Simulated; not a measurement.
# PrPb, PBE: a self-consistent calculation at fixed positions

Program: an electronic-structure code (development build), plane waves with its own PAW datasets. The cell is a known structure type with other elements put in, then strained and with its atoms displaced. It was generated, and needn't be a real material.

## Input

Lengths are in Å, energies in eV and positions fractional. Keys for the starting density, mixing and convergence are left out.

```yaml
crystal:
  lattice:
    - [4.040514, 0.015442, -0.030909]
    - [0.015442, 4.021183, -0.006454]
    - [-0.030909, -0.006454, 4.062181]
  atoms:
    - { symbol: Pr, position: [0.52048, 0.580587, 0.474388] }
    - { symbol: Pb, position: [0.031076, 0.002145, 0.062278] }
kpoints:
  mp_grid: { grid: [5, 5, 5], shift: [0.0, 0.0, 0.0] }
magnetization:
  spin_polarized: true
scf:
  occupations: { method: methfessel_paxton, width: 0.0121 }
hamiltonian:
  pseudopotentials: { kind: paw }
  xc: pbe
basis:
  ecutwfc: 420
```

## Result

- Free energy: -18841.6794 eV per cell, -9420.8397 eV per atom (its zero depends on the PAW datasets)
- Energy extrapolated to zero smearing: -18841.6794 eV per cell
- Valence electrons: 27
- k-points at the start of the run: 63
- Spin: collinear
- Total spin moment of the cell: about 2.5 μB

Electrons near each atom are the smooth valence density's integral over a sphere (radii in Å: Pr 1.40, Pb 1.40). The spheres may overlap, only waves up to 11 Å⁻¹ are summed, and the values aren't ionic charges. The spin moments are the program's own, from other spheres that don't overlap.

| Atom | Electrons | Spin moment, μB |
|---|---|---|
| Pr 1 | 10.44 | 2.31 |
| Pb 2 | 12.12 | 0.01 |

Long-wave Fourier components of the smooth valence density, as its integral over the cell times exp(-iG·r), in electrons:

| h k l | d, Å | Re | Im |
|---|---|---|---|
| 0 0 1 | 4.062 | 1.21 | -5.03 |
| 1 0 0 | 4.040 | 1.74 | -0.88 |
| 0 1 0 | 4.021 | 2.86 | 3.69 |
| 1 0 -1 | 2.886 | 12.1 | -0.14 |
| 0 1 -1 | 2.862 | 10.7 | -0.67 |
| 1 1 0 | 2.861 | 11.1 | -4.58 |
| 0 1 1 | 2.853 | 11.5 | -4.56 |
| 1 0 1 | 2.843 | 11.1 | -3.71 |
| 1 -1 0 | 2.839 | 11.7 | 0.65 |
| 1 1 -1 | 2.353 | 2.67 | 3.71 |
| 1 -1 -1 | 2.336 | 1.61 | 0.32 |
| 1 1 1 | 2.325 | 1.11 | -1.33 |
| 1 -1 1 | 2.318 | 1.27 | -4.77 |
| 0 0 2 | 2.031 | 5.58 | -2.20 |

This state isn't known to be the ground state. An open f shell has many self-consistent states, and a run often ends in a higher one.
